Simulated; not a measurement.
# MnFe2Si, a composed functional: a self-consistent calculation at fixed positions

Program: an electronic-structure code (development build), plane waves with its own PAW datasets. The cell matches entry 1539791 of the Crystallography Open Database, at 0.994 times its volume per atom.

## Input

Lengths are in Å, energies in eV and positions fractional. Keys for the starting density, mixing and convergence are left out.

```yaml
crystal:
  lattice:
    - [0.0, 2.78928, 2.78928]
    - [2.78928, 0.0, 2.78928]
    - [2.78928, 2.78928, 0.0]
  atoms:
    - { symbol: Mn, position: [0.0, 0.0, 0.0], spin: 4.5 }
    - { symbol: Fe, position: [0.25, 0.25, 0.25], spin: 4.0 }
    - { symbol: Fe, position: [0.75, 0.75, 0.75], spin: -4.0 }
    - { symbol: Si, position: [0.5, 0.5, 0.5] }
kpoints:
  mp_grid: { grid: [6, 6, 6], shift: [0, 0, 0] }
magnetization:
  spin_polarized: true
scf:
  occupations: { method: cold, width: 0.263 }
hamiltonian:
  pseudopotentials: { kind: paw }
  xc:
    exchange: pbe
    correlation: pbe
    exx: { coeff: 0.479, omega: 0.137 }
basis:
  ecutwfc: 420
```

## Result

- Free energy: -13490.0742 eV per cell, -3372.5185 eV per atom (its zero depends on the PAW datasets)
- Energy extrapolated to zero smearing: -13490.0745 eV per cell
- Valence electrons: 51
- k-points at the start of the run: 16
- Spin: collinear
- Total spin moment of the cell: about 4.5 μB

Electrons near each atom are the smooth valence density's integral over a sphere (radii in Å: Mn 1.40, Fe 1.40, Si 1.40). The spheres may overlap, only waves up to 11 Å⁻¹ are summed, and the values aren't ionic charges. The spin moments are the program's own, from other spheres that don't overlap.

| Atom | Electrons | Spin moment, μB |
|---|---|---|
| Mn 1 | 14.97 | 4.01 |
| Fe 2 | 16.32 | 2.69 |
| Fe 3 | 16.34 | -2.41 |
| Si 4 | 4.11 | 0.00 |

Long-wave Fourier components of the smooth valence density, as its integral over the cell times exp(-iG·r), in electrons:

| h k l | d, Å | Re | Im |
|---|---|---|---|
| 0 0 1 | 3.221 | 9.54 | -0.04 |
| 0 1 0 | 3.221 | 9.47 | 0.01 |
| 1 0 0 | 3.221 | 9.47 | 0.01 |
| 1 1 1 | 3.221 | 9.47 | -0.01 |
| 0 1 1 | 2.789 | -11.2 | -0.03 |
| 1 0 1 | 2.789 | -11.2 | -0.03 |
| 1 1 0 | 2.789 | -11.2 | 0.03 |
| 0 1 -1 | 1.972 | 24.1 | 0.00 |
| 1 0 -1 | 1.972 | 24.1 | 0.00 |
| 1 1 2 | 1.972 | 24.1 | 0.00 |
| 1 2 1 | 1.972 | 23.9 | 0.00 |
| 1 -1 0 | 1.972 | 23.9 | 0.00 |
| 2 1 1 | 1.972 | 23.9 | 0.00 |
| 0 1 2 | 1.682 | 6.43 | 0.08 |

This state isn't known to be the ground state.
